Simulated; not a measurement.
# Sr4Sn2S8, r2SCAN: a self-consistent calculation at fixed positions

Program: an electronic-structure code (development build), plane waves with its own PAW datasets. The cell is a slab in vacuum. It was generated, and needn't be a real material.

## Input

Lengths are in Å, energies in eV and positions fractional. Keys for the starting density, mixing and convergence are left out.

```yaml
crystal:
  lattice:
    - [6.097642, 0.0, 0.0]
    - [-2.241939, 5.871389, 0.0]
    - [0.0, 0.0, 18.191392]
  atoms:
    - { symbol: Sr, position: [0.215071, 0.168547, 0.345382] }
    - { symbol: Sr, position: [0.195783, 0.195294, 0.090606] }
    - { symbol: Sr, position: [0.439194, 0.88491, 0.208078] }
    - { symbol: Sr, position: [0.833175, 0.470856, 0.480168] }
    - { symbol: Sn, position: [0.910833, 0.45017, 0.208902] }
    - { symbol: Sn, position: [0.444044, 0.921808, 0.473079] }
    - { symbol: S, position: [0.086594, 0.669162, 0.324604] }
    - { symbol: S, position: [0.610829, 0.064386, 0.360914] }
    - { symbol: S, position: [0.090828, 0.626818, 0.088711] }
    - { symbol: S, position: [0.625419, 0.10623, 0.044378] }
    - { symbol: S, position: [0.497871, 0.433884, 0.207621] }
    - { symbol: S, position: [0.338963, 0.499505, 0.466656] }
    - { symbol: S, position: [0.910504, 0.075938, 0.22195] }
    - { symbol: S, position: [0.105458, 0.957321, 0.460534] }
kpoints:
  mp_grid: { grid: [3, 3, 1], shift: [0.0, 0.5, 0.0] }
magnetization:
  spin_polarized: false
scf:
  occupations: { method: fermi_dirac }
  lower_state_search: "off"
hamiltonian:
  pseudopotentials: { kind: paw }
  xc: r2scan
basis:
  ecutwfc: 500
```

## Result

- Free energy: -33559.0866 eV per cell, -2397.0776 eV per atom (its zero depends on the PAW datasets)
- Energy extrapolated to zero smearing: -33558.9581 eV per cell
- Valence electrons: 116
- k-points at the start of the run: 5
- Spin: not polarised

Electrons near each atom are the smooth valence density's integral over a sphere (radii in Å: Sr 1.40, Sn 1.40, S 1.32). The spheres may overlap, only waves up to 11 Å⁻¹ are summed, and the values aren't ionic charges.

| Atom | Electrons |
|---|---|
| Sr 1 | 8.24 |
| Sr 2 | 8.02 |
| Sr 3 | 8.07 |
| Sr 4 | 7.95 |
| Sn 5 | 12.28 |
| Sn 6 | 12.59 |
| S 7 | 5.30 |
| S 8 | 5.46 |
| S 9 | 5.21 |
| S 10 | 5.05 |
| S 11 | 5.37 |
| S 12 | 5.33 |
| S 13 | 5.49 |
| S 14 | 5.64 |

Long-wave Fourier components of the smooth valence density, as the integral over the cell of the density times exp(-iG·r), in electrons:

| h k l | d, Å | Re | Im |
|---|---|---|---|
| 0 0 1 | 18.191 | -19.0 | -68.1 |
| 0 0 2 | 9.096 | 5.28 | -1.75 |
| 0 0 3 | 6.064 | -26.5 | -13.2 |
| 0 1 0 | 5.871 | 6.25 | -8.44 |
| 1 0 0 | 5.697 | 1.09 | -11.9 |
| 0 1 1 | 5.588 | -12.9 | -9.29 |
| 0 1 -1 | 5.588 | 2.29 | -7.92 |
| 1 0 1 | 5.436 | 1.90 | -1.35 |
| 1 0 -1 | 5.436 | 13.5 | 10.2 |
| 1 -1 0 | 5.097 | -24.8 | -5.20 |
| 0 1 2 | 4.933 | 5.26 | 12.9 |
| 0 1 -2 | 4.933 | 11.7 | -5.56 |
| 1 -1 1 | 4.908 | 3.86 | 17.1 |
| 1 -1 -1 | 4.908 | 7.45 | -8.06 |

This state isn't known to be the ground state.
